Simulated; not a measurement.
# ReBa2O6Ca, r2SCAN: a self-consistent calculation at fixed positions

Program: an electronic-structure code (development build), plane waves with its own PAW datasets. The cell matches entry 1529018 of the Crystallography Open Database, at 0.989 times its volume per atom.

## Input

Lengths are in Å, energies in eV and positions fractional. Keys for the starting density, mixing and convergence are left out.

```yaml
crystal:
  lattice:
    - [0.0, 5.874652, 0.0]
    - [5.874652, 0.0, 0.0]
    - [2.937326, 2.937326, -4.172267]
  atoms:
    - { symbol: Re, position: [0.0, 0.0, 0.0] }
    - { symbol: Ba, position: [0.75, 0.25, 0.5] }
    - { symbol: Ba, position: [0.25, 0.75, 0.5] }
    - { symbol: O, position: [0.257, 0.212, 0.0] }
    - { symbol: O, position: [0.212, 0.743, 0.0] }
    - { symbol: O, position: [0.743, 0.788, 0.0] }
    - { symbol: O, position: [0.788, 0.257, 0.0] }
    - { symbol: O, position: [0.231, 0.231, 0.538] }
    - { symbol: O, position: [0.769, 0.769, 0.462] }
    - { symbol: Ca, position: [0.5, 0.5, 0.0] }
kpoints:
  mp_grid: { grid: [4, 4, 4], shift: [0.0, 0.0, 0.5] }
magnetization:
  spin_polarized: false
scf:
  occupations: { method: fermi_dirac, width: 0.0874 }
  lower_state_search: "off"
hamiltonian:
  pseudopotentials: { kind: paw }
  xc: r2scan
basis:
  ecutwfc: 500
```

## Result

- Free energy: -28054.9070 eV per cell, -2805.4907 eV per atom (its zero depends on the PAW datasets)
- Energy extrapolated to zero smearing: -28054.8509 eV per cell
- Valence electrons: 81
- k-points at the start of the run: 12
- Spin: not polarised

Electrons near each atom are the smooth valence density's integral over a sphere (radii in Å: Re 1.40, Ba 1.40, O 0.95, Ca 1.40). The spheres may overlap, only waves up to 11 Å⁻¹ are summed, and the values aren't ionic charges.

| Atom | Electrons |
|---|---|
| Re 1 | 14.42 |
| Ba 2 | 7.37 |
| Ba 3 | 7.37 |
| O 4 | 5.74 |
| O 5 | 5.74 |
| O 6 | 5.74 |
| O 7 | 5.74 |
| O 8 | 5.75 |
| O 9 | 5.75 |
| Ca 10 | 8.92 |

Long-wave Fourier components of the smooth valence density, as the integral over the cell of the density times exp(-iG·r), in electrons:

| h k l | d, Å | Re | Im |
|---|---|---|---|
| 0 1 0 | 4.804 | 7.03 | 0.00 |
| 0 1 1 | 4.804 | 7.03 | 0.00 |
| 1 0 0 | 4.804 | 7.03 | 0.00 |
| 1 0 1 | 4.804 | 7.03 | 0.00 |
| 0 0 1 | 4.172 | 17.5 | 0.00 |
| 1 1 1 | 4.154 | 16.9 | 0.00 |
| 1 -1 0 | 4.154 | 16.9 | 0.00 |
| 1 1 0 | 2.944 | 11.1 | 0.00 |
| 1 1 2 | 2.944 | 11.1 | 0.00 |
| 1 -1 1 | 2.944 | 11.1 | 0.00 |
| 1 -1 -1 | 2.944 | 11.1 | 0.00 |
| 0 2 1 | 2.937 | 12.0 | 0.00 |
| 2 0 1 | 2.937 | 12.0 | 0.00 |
| 0 1 2 | 2.514 | 0.41 | 0.00 |

This state isn't known to be the ground state.
